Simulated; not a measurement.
# Os2Eu6Li2, PBE: a self-consistent calculation at fixed positions

Program: an electronic-structure code (development build), plane waves with its own PAW datasets. The cell is a known structure type with other elements put in, at an estimated volume. It was generated, and needn't be a real material.

## Input

Lengths are in Å, energies in eV and positions fractional. Keys for the starting density, mixing and convergence are left out.

```yaml
crystal:
  lattice:
    - [3.20443539, 5.55024094, 0.0]
    - [-3.20443539, 5.55024094, 0.0]
    - [0.0, 0.0, 6.05009506]
  atoms:
    - { symbol: Os, position: [0.3333, 0.3334, 0.25] }
    - { symbol: Os, position: [0.6666, 0.6667, 0.75] }
    - { symbol: Eu, position: [0.33, 0.67, 0.0] }
    - { symbol: Eu, position: [0.33, 0.0, 0.5] }
    - { symbol: Eu, position: [0.0, 0.33, 0.0] }
    - { symbol: Eu, position: [0.67, 0.33, 0.5] }
    - { symbol: Eu, position: [0.67, 0.0, 0.0] }
    - { symbol: Eu, position: [0.0, 0.67, 0.5] }
    - { symbol: Li, position: [0.0, 0.0, 0.25] }
    - { symbol: Li, position: [0.0, 0.0, 0.75] }
kpoints:
  mp_grid: { grid: [3, 3, 3], shift: [0.0, 0.0, 0.0] }
magnetization:
  spin_polarized: true
scf:
  occupations: { method: fermi_dirac }
hamiltonian:
  pseudopotentials: { kind: paw }
  xc: pbe
basis:
  ecutwfc: 420
```

## Result

- Free energy: -75769.4946 eV per cell, -7576.9495 eV per atom (its zero depends on the PAW datasets)
- Energy extrapolated to zero smearing: -75769.2665 eV per cell
- Valence electrons: 140
- k-points at the start of the run: 10
- Spin: collinear
- Total spin moment of the cell: about 41.3 μB

Electrons near each atom are the smooth valence density's integral over a sphere (radii in Å: Os 1.40, Eu 1.40, Li 1.40). The spheres may overlap, only waves up to 11 Å⁻¹ are summed, and the values aren't ionic charges. The spin moments are the program's own, from other spheres that don't overlap.

| Atom | Electrons | Spin moment, μB |
|---|---|---|
| Os 1 | 15.32 | -0.40 |
| Os 2 | 15.32 | -0.40 |
| Eu 3 | 15.16 | 6.49 |
| Eu 4 | 15.16 | 6.49 |
| Eu 5 | 15.16 | 6.49 |
| Eu 6 | 15.16 | 6.49 |
| Eu 7 | 15.16 | 6.49 |
| Eu 8 | 15.16 | 6.49 |
| Li 9 | 3.31 | 0.21 |
| Li 10 | 3.31 | 0.21 |

Long-wave Fourier components of the smooth valence density, as its integral over the cell times exp(-iG·r), in electrons:

| h k l | d, Å | Re | Im |
|---|---|---|---|
| 0 1 0 | 5.550 | -7.54 | 0.00 |
| 1 0 0 | 5.550 | -7.54 | 0.00 |
| 1 1 0 | 5.550 | -7.53 | 0.00 |
| 0 1 1 | 4.090 | -20.5 | 0.01 |
| 0 1 -1 | 4.090 | 20.5 | -0.01 |
| 1 0 1 | 4.090 | -20.5 | -0.01 |
| 1 0 -1 | 4.090 | 20.5 | 0.01 |
| 1 1 1 | 4.090 | 20.5 | 0.00 |
| 1 1 -1 | 4.090 | -20.5 | 0.00 |
| 1 -1 0 | 3.204 | -7.23 | 0.01 |
| 1 2 0 | 3.204 | -7.23 | -0.01 |
| 2 1 0 | 3.204 | -7.23 | 0.01 |
| 0 0 2 | 3.025 | 36.5 | 0.00 |
| 1 -1 1 | 2.832 | 0.00 | 47.7 |

This state isn't known to be the ground state.
